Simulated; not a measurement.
# Rb2Hg2N6O12, r2SCAN: a self-consistent calculation at fixed positions

Program: an electronic-structure code (development build), plane waves with its own PAW datasets. The cell is strained, with displaced atoms. It was generated, and needn't be a real material.

## Input

Lengths are in Å, energies in eV and positions fractional. Keys for the starting density, mixing and convergence are left out.

```yaml
crystal:
  lattice:
    - [5.553591, -0.093909, -5.422004]
    - [-0.012823, 5.556919, 0.081086]
    - [5.589047, 0.068262, 5.45746]
  atoms:
    - { symbol: Rb, position: [0.996048, 0.003541, 0.007029] }
    - { symbol: Rb, position: [0.500175, 0.990676, 0.512653] }
    - { symbol: Hg, position: [0.00372, 0.507921, 0.504808] }
    - { symbol: Hg, position: [0.499857, 0.471503, 0.003498] }
    - { symbol: "N", position: [0.270628, 0.492406, 0.746859] }
    - { symbol: "N", position: [0.752613, 0.483628, 0.254739] }
    - { symbol: "N", position: [0.993903, 0.984368, 0.503683] }
    - { symbol: "N", position: [0.504975, 0.975963, 0.003349] }
    - { symbol: "N", position: [0.252197, 0.526579, 0.242203] }
    - { symbol: "N", position: [0.751494, 0.504641, 0.76495] }
    - { symbol: O, position: [0.246177, 0.231122, 0.751045] }
    - { symbol: O, position: [0.744093, 0.227934, 0.2548] }
    - { symbol: O, position: [0.249556, 0.759905, 0.745696] }
    - { symbol: O, position: [0.738679, 0.749293, 0.248271] }
    - { symbol: O, position: [0.123103, 0.000126, 0.378779] }
    - { symbol: O, position: [0.626525, 0.003587, 0.871549] }
    - { symbol: O, position: [0.361792, 0.994085, 0.134805] }
    - { symbol: O, position: [0.865743, 0.016472, 0.635894] }
    - { symbol: O, position: [0.119777, 0.499002, 0.121555] }
    - { symbol: O, position: [0.62583, 0.505881, 0.609043] }
    - { symbol: O, position: [0.382018, 0.515225, 0.374027] }
    - { symbol: O, position: [0.876993, 0.496474, 0.881668] }
kpoints:
  mp_grid: { grid: [3, 3, 3], shift: [0.0, 0.5, 0.0] }
magnetization:
  spin_polarized: false
scf:
  occupations: { method: fermi_dirac }
  lower_state_search: "off"
hamiltonian:
  pseudopotentials: { kind: paw }
  xc: r2scan
basis:
  ecutwfc: 500
```

## Result

- Free energy: -43292.8004 eV per cell, -1967.8546 eV per atom (its zero depends on the PAW datasets)
- Energy extrapolated to zero smearing: -43292.4032 eV per cell
- Valence electrons: 160
- k-points at the start of the run: 14
- Spin: not polarised

Electrons near each atom are the smooth valence density's integral over a sphere (radii in Å: Rb 1.40, Hg 1.40, N 1.02, O 0.95). The spheres may overlap, only waves up to 11 Å⁻¹ are summed, and the values aren't ionic charges.

| Atom | Electrons |
|---|---|
| Rb 1 | 7.45 |
| Rb 2 | 7.46 |
| Hg 3 | 18.45 |
| Hg 4 | 18.41 |
| N 5 | 4.76 |
| N 6 | 4.85 |
| N 7 | 5.02 |
| N 8 | 4.91 |
| N 9 | 4.90 |
| N 10 | 4.90 |
| O 11 | 5.50 |
| O 12 | 5.54 |
| O 13 | 5.46 |
| O 14 | 5.45 |
| O 15 | 5.58 |
| O 16 | 5.59 |
| O 17 | 5.44 |
| O 18 | 5.51 |
| O 19 | 5.54 |
| O 20 | 5.37 |
| O 21 | 5.48 |
| O 22 | 5.64 |

Long-wave Fourier components of the smooth valence density, as its integral over the cell times exp(-iG·r), in electrons:

| h k l | d, Å | Re | Im |
|---|---|---|---|
| 0 0 1 | 7.809 | -0.08 | 0.13 |
| 1 0 0 | 7.758 | -0.89 | 0.35 |
| 1 0 1 | 5.571 | -27.7 | 0.96 |
| 0 1 0 | 5.555 | -27.2 | -0.38 |
| 1 0 -1 | 5.438 | -27.6 | -0.32 |
| 1 -1 0 | 4.569 | -1.22 | -1.44 |
| 0 1 1 | 4.565 | 1.07 | -3.16 |
| 0 1 -1 | 4.489 | -1.34 | -4.85 |
| 1 1 0 | 4.465 | 2.02 | 1.78 |
| 1 -1 -1 | 3.945 | 13.9 | -1.82 |
| 1 -1 1 | 3.943 | 14.6 | -1.32 |
| 1 1 1 | 3.924 | 13.2 | -0.71 |
| 0 0 2 | 3.904 | 13.9 | -2.79 |
| 2 0 0 | 3.879 | 13.2 | -0.52 |

This state isn't known to be the ground state.
